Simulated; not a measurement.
# Cl9Mn3Cs3, a composed functional: a self-consistent calculation at fixed positions

Program: an electronic-structure code (development build), plane waves with its own PAW datasets. The cell is a slab in vacuum. It was generated, and needn't be a real material.

## Input

Lengths are in Å, energies in eV and positions fractional. Keys for the starting density, mixing and convergence are left out.

```yaml
crystal:
  lattice:
    - [12.432236, 0.0, 0.0]
    - [3.550358, 9.757846, 0.0]
    - [0.0, 0.0, 13.748484]
  atoms:
    - { symbol: Cl, position: [0.115124, 0.376816, 0.063069] }
    - { symbol: Cl, position: [0.365787, 0.140448, 0.194623] }
    - { symbol: Cl, position: [0.862207, 0.638216, 0.192641] }
    - { symbol: Cl, position: [0.324269, 0.837727, 0.061997] }
    - { symbol: Cl, position: [0.588962, 0.580138, 0.202397] }
    - { symbol: Cl, position: [0.08845, 0.075822, 0.186458] }
    - { symbol: Mn, position: [0.226115, 0.104822, 0.068426] }
    - { symbol: Mn, position: [0.107038, 0.889114, 0.064991] }
    - { symbol: Cs, position: [0.836627, 0.321428, 0.06747] }
    - { symbol: Cl, position: [0.895572, 0.926608, 0.060956] }
    - { symbol: Cl, position: [0.137549, 0.676196, 0.196921] }
    - { symbol: Cl, position: [0.636963, 0.179431, 0.205191] }
    - { symbol: Cs, position: [0.609849, 0.876514, 0.067826] }
    - { symbol: Mn, position: [0.995821, 0.660244, 0.057902] }
    - { symbol: Cs, position: [0.394945, 0.439665, 0.0657] }
kpoints:
  mp_grid: { grid: [2, 2, 1], shift: [0.5, 0.5, 0.0] }
magnetization:
  spin_polarized: false
scf:
  occupations: { method: fermi_dirac }
  lower_state_search: "off"
hamiltonian:
  pseudopotentials: { kind: paw }
  xc: { exchange: r2scan, correlation: pbesol }
basis:
  ecutwfc: 500
```

## Result

- Free energy: -38597.8435 eV per cell, -2573.1896 eV per atom (its zero depends on the PAW datasets)
- Energy extrapolated to zero smearing: -38597.6010 eV per cell
- Valence electrons: 135
- k-points at the start of the run: 2
- Spin: not polarised

Electrons near each atom are the smooth valence density's integral over a sphere (radii in Å: Cl 1.28, Mn 1.40, Cs 1.40). The spheres may overlap, only waves up to 11 Å⁻¹ are summed, and the values aren't ionic charges.

| Atom | Electrons |
|---|---|
| Cl 1 | 6.18 |
| Cl 2 | 6.14 |
| Cl 3 | 6.14 |
| Cl 4 | 6.18 |
| Cl 5 | 6.13 |
| Cl 6 | 6.18 |
| Mn 7 | 13.80 |
| Mn 8 | 13.82 |
| Cs 9 | 6.67 |
| Cl 10 | 6.18 |
| Cl 11 | 6.13 |
| Cl 12 | 6.12 |
| Cs 13 | 6.67 |
| Mn 14 | 13.73 |
| Cs 15 | 6.67 |

Long-wave Fourier components of the smooth valence density, as its integral over the cell times exp(-iG·r), in electrons:

| h k l | d, Å | Re | Im |
|---|---|---|---|
| 0 0 1 | 13.748 | 95.1 | -74.7 |
| 1 0 0 | 11.683 | 26.5 | -21.9 |
| 0 1 0 | 9.758 | 14.0 | 12.0 |
| 1 1 0 | 9.194 | -1.74 | 0.25 |
| 1 0 1 | 8.903 | 17.0 | -29.7 |
| 1 0 -1 | 8.903 | 33.6 | -11.4 |
| 0 1 1 | 7.957 | 16.9 | 5.64 |
| 0 1 -1 | 7.957 | 9.05 | 16.8 |
| 1 1 1 | 7.643 | -1.13 | 0.76 |
| 1 1 -1 | 7.643 | -1.11 | -1.67 |
| 0 0 2 | 6.874 | 25.8 | -82.0 |
| 1 -1 0 | 6.478 | 6.34 | -34.1 |
| 2 1 0 | 5.996 | -8.75 | 6.87 |
| 1 0 2 | 5.925 | 3.49 | -33.6 |

This state isn't known to be the ground state.
